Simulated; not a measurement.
# NaBiCs2Cl6, PBE: a self-consistent calculation at fixed positions

Program: an electronic-structure code (development build), plane waves with its own PAW datasets. The cell is strained, with displaced atoms. It was generated, and needn't be a real material.

## Input

Lengths are in Å, energies in eV and positions fractional. Keys for the starting density, mixing and convergence are left out.

```yaml
crystal:
  lattice:
    - [0.093631, 5.46394, 5.706917]
    - [5.03975, 0.300658, 5.499891]
    - [5.15664, 5.373803, 0.183768]
  atoms:
    - { symbol: Na, position: [0.999203, 0.99429, 0.008891] }
    - { symbol: Bi, position: [0.501911, 0.501868, 0.482455] }
    - { symbol: Cs, position: [0.24314, 0.251662, 0.261971] }
    - { symbol: Cs, position: [0.750199, 0.740969, 0.755317] }
    - { symbol: Cl, position: [0.748806, 0.246458, 0.260018] }
    - { symbol: Cl, position: [0.235551, 0.759071, 0.266486] }
    - { symbol: Cl, position: [0.238811, 0.75332, 0.758311] }
    - { symbol: Cl, position: [0.742896, 0.257826, 0.749544] }
    - { symbol: Cl, position: [0.257636, 0.253745, 0.74027] }
    - { symbol: Cl, position: [0.745326, 0.736492, 0.258419] }
kpoints:
  mp_grid: { grid: [3, 3, 3], shift: [0.0, 0.0, 0.5] }
magnetization:
  spin_polarized: false
scf:
  occupations: { method: fermi_dirac, width: 0.0223 }
  lower_state_search: "off"
hamiltonian:
  pseudopotentials: { kind: paw }
  xc: pbe
basis:
  ecutwfc: 420
```

## Result

- Free energy: -31716.7881 eV per cell, -3171.6788 eV per atom (its zero depends on the PAW datasets)
- Energy extrapolated to zero smearing: -31716.7881 eV per cell
- Valence electrons: 84
- k-points at the start of the run: 14
- Spin: not polarised

Electrons near each atom are the smooth valence density's integral over a sphere (radii in Å: Na 1.40, Bi 1.40, Cs 1.40, Cl 1.28). The spheres may overlap, only waves up to 11 Å⁻¹ are summed, and the values aren't ionic charges.

| Atom | Electrons |
|---|---|
| Na 1 | 8.41 |
| Bi 2 | 12.74 |
| Cs 3 | 6.68 |
| Cs 4 | 6.68 |
| Cl 5 | 6.32 |
| Cl 6 | 6.27 |
| Cl 7 | 6.26 |
| Cl 8 | 6.24 |
| Cl 9 | 6.23 |
| Cl 10 | 6.24 |

Long-wave Fourier components of the smooth valence density, as the integral over the cell of the density times exp(-iG·r), in electrons:

| h k l | d, Å | Re | Im |
|---|---|---|---|
| 1 1 1 | 6.297 | -4.86 | -1.07 |
| 1 0 0 | 6.140 | -3.75 | 0.17 |
| 0 0 1 | 6.032 | -5.78 | -1.59 |
| 0 1 0 | 5.845 | -4.86 | 0.41 |
| 1 1 0 | 5.500 | 19.0 | -0.12 |
| 1 0 1 | 5.255 | 18.7 | 0.67 |
| 0 1 1 | 5.048 | 18.5 | 1.21 |
| 2 1 1 | 3.945 | 16.7 | 0.50 |
| 1 0 -1 | 3.732 | 15.9 | 0.23 |
| 1 1 2 | 3.718 | 15.9 | 2.54 |
| 1 2 1 | 3.707 | 15.9 | -0.18 |
| 0 1 -1 | 3.669 | 15.8 | 0.47 |
| 1 -1 0 | 3.568 | 15.6 | -1.99 |
| 2 2 1 | 3.351 | -1.33 | -0.30 |

This state isn't known to be the ground state.
